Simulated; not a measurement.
# Pd2LuSr2, PBE: a self-consistent calculation at fixed positions

Program: an electronic-structure code (development build), plane waves with its own PAW datasets. The cell is a known structure type with other elements put in, at an estimated volume. It was generated, and needn't be a real material.

## Input

Lengths are in Å, energies in eV and positions fractional. Keys for the starting density, mixing and convergence are left out.

```yaml
crystal:
  lattice:
    - [-2.254153, 2.934166, 4.542022]
    - [4.508305, 0.0, 0.0]
    - [2.254153, 2.934166, -4.542022]
  atoms:
    - { symbol: Pd, position: [0.73034, 0.5, 0.73034], spin: 1, spin_axis: [-0.69815, 0.60111, -0.38891] }
    - { symbol: Pd, position: [0.26966, 0.5, 0.26966], spin: 1, spin_axis: [-0.00859, -0.57383, 0.81893] }
    - { symbol: Lu, position: [0.0, 0.0, 0.0] }
    - { symbol: Sr, position: [0.69995, 0.19995, 0.30005] }
    - { symbol: Sr, position: [0.30005, 0.80005, 0.69995] }
kpoints:
  mp_grid: { grid: [4, 5, 4], shift: [0.5, 0.5, 0.5] }
magnetization:
  noncollinear: true
  spin_orbit: false
scf:
  occupations: { method: cold, width: 0.0442 }
hamiltonian:
  pseudopotentials: { kind: paw }
  xc: pbe
basis:
  ecutwfc: 420
```

## Result

- Free energy: -35768.5361 eV per cell, -7153.7072 eV per atom (its zero depends on the PAW datasets)
- Energy extrapolated to zero smearing: -35768.5356 eV per cell
- Valence electrons: 81
- k-points at the start of the run: 26
- Spin: spinor wavefunctions, with every site's spin moment under 0.01 μB

Electrons near each atom are the smooth valence density's integral over a sphere (radii in Å: Pd 1.40, Lu 1.40, Sr 1.40). The spheres may overlap, only waves up to 11 Å⁻¹ are summed, and the values aren't ionic charges.

| Atom | Electrons |
|---|---|
| Pd 1 | 17.38 |
| Pd 2 | 17.38 |
| Lu 3 | 23.03 |
| Sr 4 | 8.15 |
| Sr 5 | 8.15 |

Long-wave Fourier components of the smooth valence density, as its integral over the cell times exp(-iG·r), in electrons:

| h k l | d, Å | Re | Im |
|---|---|---|---|
| 0 0 1 | 4.929 | 13.1 | 0.00 |
| 1 0 0 | 4.929 | 13.1 | 0.00 |
| 1 0 -1 | 4.542 | 39.3 | 0.00 |
| 0 1 0 | 4.038 | -4.59 | 0.00 |
| 1 -1 -1 | 4.038 | -4.60 | 0.00 |
| 0 1 1 | 3.575 | 10.8 | 0.00 |
| 1 -1 0 | 3.575 | 10.8 | 0.00 |
| 1 0 1 | 2.934 | 3.78 | 0.00 |
| 0 1 -1 | 2.809 | 26.1 | 0.00 |
| 1 1 0 | 2.809 | 26.1 | 0.00 |
| 1 -1 -2 | 2.809 | 26.0 | 0.00 |
| 2 -1 -1 | 2.809 | 26.0 | 0.00 |
| 1 0 -2 | 2.691 | 20.1 | 0.00 |
| 2 0 -1 | 2.691 | 20.1 | 0.00 |

This state isn't known to be the ground state.
